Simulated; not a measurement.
# Eu2Ga2, LDA +U: a self-consistent calculation at fixed positions

Program: an electronic-structure code (development build), plane waves with its own PAW datasets. The cell is a known structure type with other elements put in, at an estimated volume. It was generated, and needn't be a real material.

## Input

Lengths are in Å, energies in eV and positions fractional. Keys for the starting density, mixing and convergence are left out.

```yaml
crystal:
  lattice:
    - [0.0, 5.5539282, 5.5539282]
    - [2.7769641, 0.0, 2.7769641]
    - [2.7769641, 2.7769641, 0.0]
  atoms:
    - { symbol: Eu, position: [0.25, 0.5, 0.5], spin: 7.0 }
    - { symbol: Eu, position: [0.75, 0.5, 0.5], spin: 7.0 }
    - { symbol: Ga, position: [0.0, 0.0, 0.0], spin: 0.0 }
    - { symbol: Ga, position: [0.5, 0.0, 0.0], spin: 0.0 }
kpoints:
  mp_grid: { grid: [3, 6, 6], shift: [0.5, 0.0, 0.0] }
magnetization:
  spin_polarized: true
  magnetic_field: 35.7
scf:
  occupations: { method: fermi_dirac, width: 0.0637 }
hamiltonian:
  pseudopotentials: { kind: paw }
  xc: lda
  hubbard:
    projectors: all-electron-ortho-atomic
    sites: [{ species: Eu, l: f, u: 3.67, j: 0.54 }]
basis:
  ecutwfc: 420
```

## Result

- Free energy: -24543.8848 eV per cell, -6135.9712 eV per atom (its zero depends on the PAW datasets)
- Energy extrapolated to zero smearing: -24543.8557 eV per cell
- Valence electrons: 60
- k-points at the start of the run: 56 (the crystal's symmetry wasn't imposed)
- Spin: collinear
- Total spin moment of the cell: about 16.2 μB

Electrons near each atom are the smooth valence density's integral over a sphere (radii in Å: Eu 1.40, Ga 1.40). The spheres may overlap, only waves up to 11 Å⁻¹ are summed, and the values aren't ionic charges. The spin moments are the program's own, from other spheres that don't overlap.

| Atom | Electrons | Spin moment, μB |
|---|---|---|
| Eu 1 | 15.09 | 6.88 |
| Eu 2 | 15.09 | 6.88 |
| Ga 3 | 12.21 | 0.31 |
| Ga 4 | 12.21 | 0.31 |

Long-wave Fourier components of the smooth valence density, as its integral over the cell times exp(-iG·r), in electrons:

| h k l | d, Å | Re | Im |
|---|---|---|---|
| 0 0 1 | 3.207 | -1.78 | 0.00 |
| 0 1 0 | 3.207 | -1.78 | 0.00 |
| 2 0 0 | 3.207 | -1.79 | 0.00 |
| 2 1 1 | 3.207 | -1.78 | 0.00 |
| 0 1 1 | 2.777 | 35.4 | 0.00 |
| 2 0 1 | 2.777 | 35.4 | 0.00 |
| 2 1 0 | 2.777 | 35.4 | 0.00 |
| 0 1 -1 | 1.964 | 25.2 | 0.00 |
| 2 0 -1 | 1.964 | 25.2 | 0.00 |
| 2 1 2 | 1.964 | 25.2 | 0.00 |
| 2 2 1 | 1.964 | 25.2 | 0.00 |
| 2 -1 0 | 1.964 | 25.2 | 0.00 |
| 4 1 1 | 1.964 | 25.2 | 0.00 |
| 0 1 2 | 1.675 | 3.32 | 0.00 |

This state isn't known to be the ground state.
